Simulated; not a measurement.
# ThPd2Ge2, a composed functional: a self-consistent calculation at fixed positions

Program: an electronic-structure code (development build), plane waves with its own PAW datasets. The cell is strained, with displaced atoms. It was generated, and needn't be a real material.

## Input

Lengths are in Å, energies in eV and positions fractional. Keys for the starting density, mixing and convergence are left out.

```yaml
crystal:
  lattice:
    - [-0.002787, 4.41376, -0.054582]
    - [4.341755, -0.002787, -0.024677]
    - [2.19851, 2.269688, -5.041779]
  atoms:
    - { symbol: Th, position: [0.979728, 0.01223, 0.997695] }
    - { symbol: Pd, position: [0.725245, 0.237553, 0.512178] }
    - { symbol: Pd, position: [0.264992, 0.747271, 0.486315] }
    - { symbol: Ge, position: [0.380836, 0.384177, 0.250805] }
    - { symbol: Ge, position: [0.614088, 0.629419, 0.752429] }
kpoints:
  mp_grid: { grid: [5, 5, 4], shift: [0.0, 0.0, 0.5] }
magnetization:
  spin_polarized: false
scf:
  occupations: { method: methfessel_paxton, width: 0.2668 }
  lower_state_search: "off"
hamiltonian:
  pseudopotentials: { kind: paw }
  xc: { exchange: { slater: 0.25, pbe: 0.75 }, correlation: pbe }
basis:
  ecutwfc: 420
```

## Result

- Free energy: -35509.1225 eV per cell, -7101.8245 eV per atom (its zero depends on the PAW datasets)
- Energy extrapolated to zero smearing: -35509.1211 eV per cell
- Valence electrons: 76
- k-points at the start of the run: 50
- Spin: not polarised

Electrons near each atom are the smooth valence density's integral over a sphere (radii in Å: Th 1.40, Pd 1.40, Ge 1.40). The spheres may overlap, only waves up to 11 Å⁻¹ are summed, and the values aren't ionic charges.

| Atom | Electrons |
|---|---|
| Th 1 | 8.44 |
| Pd 2 | 17.49 |
| Pd 3 | 17.50 |
| Ge 4 | 13.25 |
| Ge 5 | 13.22 |

Long-wave Fourier components of the smooth valence density, as its integral over the cell times exp(-iG·r), in electrons:

| h k l | d, Å | Re | Im |
|---|---|---|---|
| 0 0 1 | 5.001 | -22.6 | -0.03 |
| 1 0 1 | 4.075 | -7.75 | 0.84 |
| 1 0 0 | 4.000 | -14.1 | 0.41 |
| 0 1 1 | 3.999 | -8.12 | 0.52 |
| 0 1 0 | 3.966 | -9.10 | 0.26 |
| 1 -1 0 | 3.097 | -0.29 | 2.38 |
| 1 1 1 | 3.092 | -0.18 | -2.46 |
| 1 0 2 | 2.693 | 17.0 | 0.43 |
| 1 1 2 | 2.661 | 22.7 | 2.13 |
| 0 1 2 | 2.659 | 12.8 | -1.10 |
| 1 -1 1 | 2.644 | 23.0 | 0.30 |
| 0 1 -1 | 2.630 | 12.7 | -0.75 |
| 1 0 -1 | 2.628 | 18.8 | 0.73 |
| 1 -1 -1 | 2.622 | 23.7 | 0.10 |

This state isn't known to be the ground state.
